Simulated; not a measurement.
# Si24Te4, PBE: a self-consistent calculation at fixed positions

Program: an electronic-structure code (development build), plane waves with its own PAW datasets. The cell is a slab in vacuum. It was generated, and needn't be a real material.

## Input

Lengths are in Å, energies in eV and positions fractional. Keys for the starting density, mixing and convergence are left out.

```yaml
crystal:
  lattice:
    - [7.276057, 0.0, 0.0]
    - [-3.533581, -6.377732, 0.0]
    - [0.0, 0.0, 27.56550106]
  atoms:
    - { symbol: Si, position: [0.02107, 0.932142, 0.46183627] }
    - { symbol: Si, position: [0.29145, 0.605428, 0.68204717] }
    - { symbol: Si, position: [0.406723, 0.106646, 0.34397841] }
    - { symbol: Si, position: [0.682863, 0.784222, 0.56630719] }
    - { symbol: Si, position: [0.880948, 0.578125, 0.34656044] }
    - { symbol: Si, position: [0.155382, 0.266077, 0.56632297] }
    - { symbol: Si, position: [0.24794, 0.741238, 0.319931] }
    - { symbol: Si, position: [0.518656, 0.427215, 0.53888759] }
    - { symbol: Si, position: [0.394349, 0.103017, 0.43316157] }
    - { symbol: Si, position: [0.668704, 0.77804, 0.6561921] }
    - { symbol: Si, position: [0.867305, 0.581704, 0.4349866] }
    - { symbol: Si, position: [0.130429, 0.247519, 0.65515013] }
    - { symbol: Si, position: [0.044757, 0.951725, 0.31562972] }
    - { symbol: Si, position: [0.309817, 0.634262, 0.5339406] }
    - { symbol: Si, position: [0.780557, 0.851668, 0.38963564] }
    - { symbol: Si, position: [0.061711, 0.517913, 0.61128319] }
    - { symbol: Si, position: [0.135647, 0.190088, 0.39002796] }
    - { symbol: Si, position: [0.406871, 0.860112, 0.61154842] }
    - { symbol: Si, position: [0.232333, 0.726701, 0.46565051] }
    - { symbol: Si, position: [0.502844, 0.403994, 0.68756408] }
    - { symbol: Si, position: [0.14124, 0.494934, 0.39054263] }
    - { symbol: Si, position: [0.410767, 0.173115, 0.61068011] }
    - { symbol: Si, position: [0.475345, 0.827864, 0.39126806] }
    - { symbol: Si, position: [0.753025, 0.509904, 0.61061775] }
    - { symbol: Te, position: [0.622916, 0.356396, 0.47326794] }
    - { symbol: Te, position: [0.884347, 0.005505, 0.69164355] }
    - { symbol: Te, position: [0.656181, 0.330637, 0.30835645] }
    - { symbol: Te, position: [0.932631, 0.020115, 0.52685362] }
kpoints:
  mp_grid: { grid: [3, 3, 1], shift: [0.5, 0.0, 0.0] }
magnetization:
  spin_polarized: false
scf:
  occupations: { method: fermi_dirac }
  lower_state_search: "off"
hamiltonian:
  pseudopotentials: { kind: paw }
  xc: pbe
efield:
  axis: 3
  dipole_correction: true
basis:
  ecutwfc: 420
```

## Result

- Free energy: -43137.7364 eV per cell, -1540.6334 eV per atom (its zero depends on the PAW datasets)
- Energy extrapolated to zero smearing: -43137.4862 eV per cell
- Valence electrons: 160
- k-points at the start of the run: 5
- Spin: not polarised

Electrons near each atom are the smooth valence density's integral over a sphere (radii in Å: Si 1.40, Te 1.40). The spheres may overlap, only waves up to 11 Å⁻¹ are summed, and the values aren't ionic charges.

| Atom | Electrons |
|---|---|
| Si 1 | 4.00 |
| Si 2 | 3.34 |
| Si 3 | 4.18 |
| Si 4 | 3.99 |
| Si 5 | 4.07 |
| Si 6 | 4.13 |
| Si 7 | 3.36 |
| Si 8 | 4.00 |
| Si 9 | 3.96 |
| Si 10 | 4.48 |
| Si 11 | 4.18 |
| Si 12 | 4.05 |
| Si 13 | 3.22 |
| Si 14 | 3.53 |
| Si 15 | 3.50 |
| Si 16 | 3.53 |
| Si 17 | 3.50 |
| Si 18 | 3.45 |
| Si 19 | 3.57 |
| Si 20 | 3.16 |
| Si 21 | 3.55 |
| Si 22 | 3.46 |
| Si 23 | 3.61 |
| Si 24 | 3.50 |
| Te 25 | 15.04 |
| Te 26 | 14.93 |
| Te 27 | 14.83 |
| Te 28 | 15.04 |

Long-wave Fourier components of the smooth valence density, as its integral over the cell times exp(-iG·r), in electrons:

| h k l | d, Å | Re | Im |
|---|---|---|---|
| 0 0 1 | 27.566 | -112 | 0.22 |
| 0 0 2 | 13.783 | 19.7 | 0.09 |
| 0 0 3 | 9.188 | 25.7 | -0.56 |
| 0 0 4 | 6.891 | -2.17 | 0.52 |
| 0 1 0 | 6.378 | 6.75 | -14.5 |
| 1 0 0 | 6.364 | 3.39 | 21.5 |
| 1 -1 0 | 6.275 | 17.9 | -11.2 |
| 0 1 1 | 6.214 | -11.0 | 21.7 |
| 0 1 -1 | 6.214 | 3.82 | -3.78 |
| 1 0 1 | 6.201 | -1.07 | -0.93 |
| 1 0 -1 | 6.201 | -3.54 | -23.9 |
| 1 -1 1 | 6.119 | -44.8 | 30.8 |
| 1 -1 -1 | 6.119 | 16.8 | -13.6 |
| 0 1 2 | 5.788 | 3.69 | -9.94 |

This state isn't known to be the ground state.
